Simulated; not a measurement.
# Ni2Si2Ca, HSE06: a self-consistent calculation at fixed positions

Program: an electronic-structure code (development build), plane waves with its own PAW datasets. The cell is strained, with displaced atoms. It was generated, and needn't be a real material.

## Input

Lengths are in Å, energies in eV and positions fractional. Keys for the starting density, mixing and convergence are left out.

```yaml
crystal:
  lattice:
    - [0.093164, 3.950501, 0.008271]
    - [3.80045, 0.093164, 0.041918]
    - [1.895962, 2.0118, -4.71686]
  atoms:
    - { symbol: Ni, position: [0.238208, 0.761084, 0.476329] }
    - { symbol: Ni, position: [0.802663, 0.271628, 0.503567] }
    - { symbol: Si, position: [0.340584, 0.324631, 0.278304] }
    - { symbol: Si, position: [0.593822, 0.603337, 0.754248] }
    - { symbol: Ca, position: [0.976204, 0.046982, 0.998734] }
kpoints:
  mp_grid: { grid: [3, 3, 2], shift: [0, 0, 0] }
magnetization:
  spin_polarized: false
scf:
  occupations: { method: fermi_dirac }
hamiltonian:
  pseudopotentials: { kind: paw }
  xc: hse06
basis:
  ecutwfc: 420
```

## Result

The hybrid ran on the mesh above. Its free energy and density were then corrected to a 5×5×4 mesh, by adding the change that a PBE run showed between the two meshes.

- Free energy: -14767.3056 eV per cell, -2953.4611 eV per atom (its zero depends on the PAW datasets)
- Valence electrons: 54
- k-points at the start of the run: 10
- Spin: not polarised

Electrons near each atom are the smooth valence density's integral over a sphere (radii in Å: Ni 1.38, Si 1.40, Ca 1.40). The spheres may overlap, only waves up to 11 Å⁻¹ are summed, and the values aren't ionic charges.

| Atom | Electrons |
|---|---|
| Ni 1 | 18.35 |
| Ni 2 | 18.39 |
| Si 3 | 4.40 |
| Si 4 | 3.79 |
| Ca 5 | 8.63 |

Long-wave Fourier components of the smooth valence density, as its integral over the cell times exp(-iG·r), in electrons:

| h k l | d, Å | Re | Im |
|---|---|---|---|
| 0 0 1 | 4.741 | -24.6 | -1.93 |
| 1 0 0 | 3.648 | 10.1 | -0.29 |
| 1 0 1 | 3.639 | -4.25 | 1.36 |
| 0 1 0 | 3.551 | 3.17 | -2.27 |
| 0 1 1 | 3.498 | 7.36 | -2.24 |
| 1 1 1 | 2.804 | -17.9 | 4.15 |
| 1 -1 0 | 2.673 | -19.4 | 2.77 |
| 1 0 -1 | 2.471 | 2.52 | 1.47 |
| 1 0 2 | 2.463 | 14.4 | 0.78 |
| 0 1 -1 | 2.455 | 3.86 | -0.86 |
| 1 1 0 | 2.433 | 27.4 | -6.21 |
| 0 1 2 | 2.404 | 0.07 | -1.32 |
| 1 1 2 | 2.394 | 26.4 | -2.98 |
| 0 0 2 | 2.370 | 26.9 | 3.24 |

This state isn't known to be the ground state.
